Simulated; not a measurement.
# La6I6Ru2, a composed functional: a self-consistent calculation at fixed positions

Program: an electronic-structure code (development build), plane waves with its own PAW datasets. The cell is strained, with displaced atoms. It was generated, and needn't be a real material.

## Input

Lengths are in Å, energies in eV and positions fractional. Keys for the starting density, mixing and convergence are left out.

```yaml
crystal:
  lattice:
    - [9.3486618, -0.04725695, -0.16415401]
    - [-0.02198665, 4.2741453, 0.0376841]
    - [-0.96506219, 0.1119078, 12.91535951]
  atoms:
    - { symbol: La, position: [0.10046379, 0.23295057, 0.89347209] }
    - { symbol: La, position: [0.89620314, 0.75810349, 0.11235544] }
    - { symbol: La, position: [0.12717151, 0.23698149, 0.33753804] }
    - { symbol: La, position: [0.86688194, 0.77069306, 0.66452432] }
    - { symbol: La, position: [0.3247437, 0.75153033, 0.12891379] }
    - { symbol: La, position: [0.68889549, 0.24683346, 0.87579456] }
    - { symbol: I, position: [0.37723792, 0.76022536, 0.8565429] }
    - { symbol: I, position: [0.61761726, 0.23526642, 0.1372849] }
    - { symbol: I, position: [0.37712913, 0.74780452, 0.38325064] }
    - { symbol: I, position: [0.63913156, 0.24218436, 0.61470998] }
    - { symbol: I, position: [0.13923816, 0.25744281, 0.61937952] }
    - { symbol: I, position: [0.8617733, 0.74988622, 0.37566495] }
    - { symbol: Ru, position: [0.11492625, 0.24087597, 0.12643059] }
    - { symbol: Ru, position: [0.88000923, 0.73293262, 0.87345151] }
kpoints:
  mp_grid: { grid: [2, 4, 2], shift: [0.0, 0.0, 0.5] }
magnetization:
  spin_polarized: false
scf:
  occupations: { method: fermi_dirac }
  lower_state_search: "off"
hamiltonian:
  pseudopotentials: { kind: paw }
  xc: { exchange: r2scan, correlation: pbe }
basis:
  ecutwfc: 500
```

## Result

- Free energy: -94547.3673 eV per cell, -6753.3834 eV per atom (its zero depends on the PAW datasets)
- Energy extrapolated to zero smearing: -94547.2587 eV per cell
- Valence electrons: 200
- k-points at the start of the run: 8
- Spin: not polarised

Electrons near each atom are the smooth valence density's integral over a sphere (radii in Å: La 1.40, I 1.40, Ru 1.40). The spheres may overlap, only waves up to 11 Å⁻¹ are summed, and the values aren't ionic charges.

| Atom | Electrons |
|---|---|
| La 1 | 8.23 |
| La 2 | 8.23 |
| La 3 | 8.24 |
| La 4 | 8.29 |
| La 5 | 8.22 |
| La 6 | 8.28 |
| I 7 | 15.15 |
| I 8 | 15.16 |
| I 9 | 15.18 |
| I 10 | 15.21 |
| I 11 | 15.13 |
| I 12 | 15.15 |
| Ru 13 | 15.30 |
| Ru 14 | 15.36 |

Long-wave Fourier components of the smooth valence density, as its integral over the cell times exp(-iG·r), in electrons:

| h k l | d, Å | Re | Im |
|---|---|---|---|
| 0 0 1 | 12.895 | 14.1 | -0.54 |
| 1 0 0 | 9.310 | 19.0 | 1.75 |
| 1 0 -1 | 7.901 | 15.1 | -0.56 |
| 1 0 1 | 7.239 | -10.4 | 0.71 |
| 0 0 2 | 6.447 | -6.60 | -0.14 |
| 1 0 -2 | 5.544 | -4.56 | 0.40 |
| 1 0 2 | 5.086 | 3.67 | 0.33 |
| 2 0 0 | 4.655 | -8.62 | 1.26 |
| 2 0 -1 | 4.513 | 4.11 | 4.25 |
| 0 0 3 | 4.298 | -11.6 | 0.28 |
| 0 1 0 | 4.274 | 3.81 | -0.01 |
| 2 0 1 | 4.255 | 5.15 | -3.47 |
| 0 1 1 | 4.077 | 4.36 | -1.28 |
| 1 0 -3 | 4.047 | 16.3 | -0.91 |

This state isn't known to be the ground state.
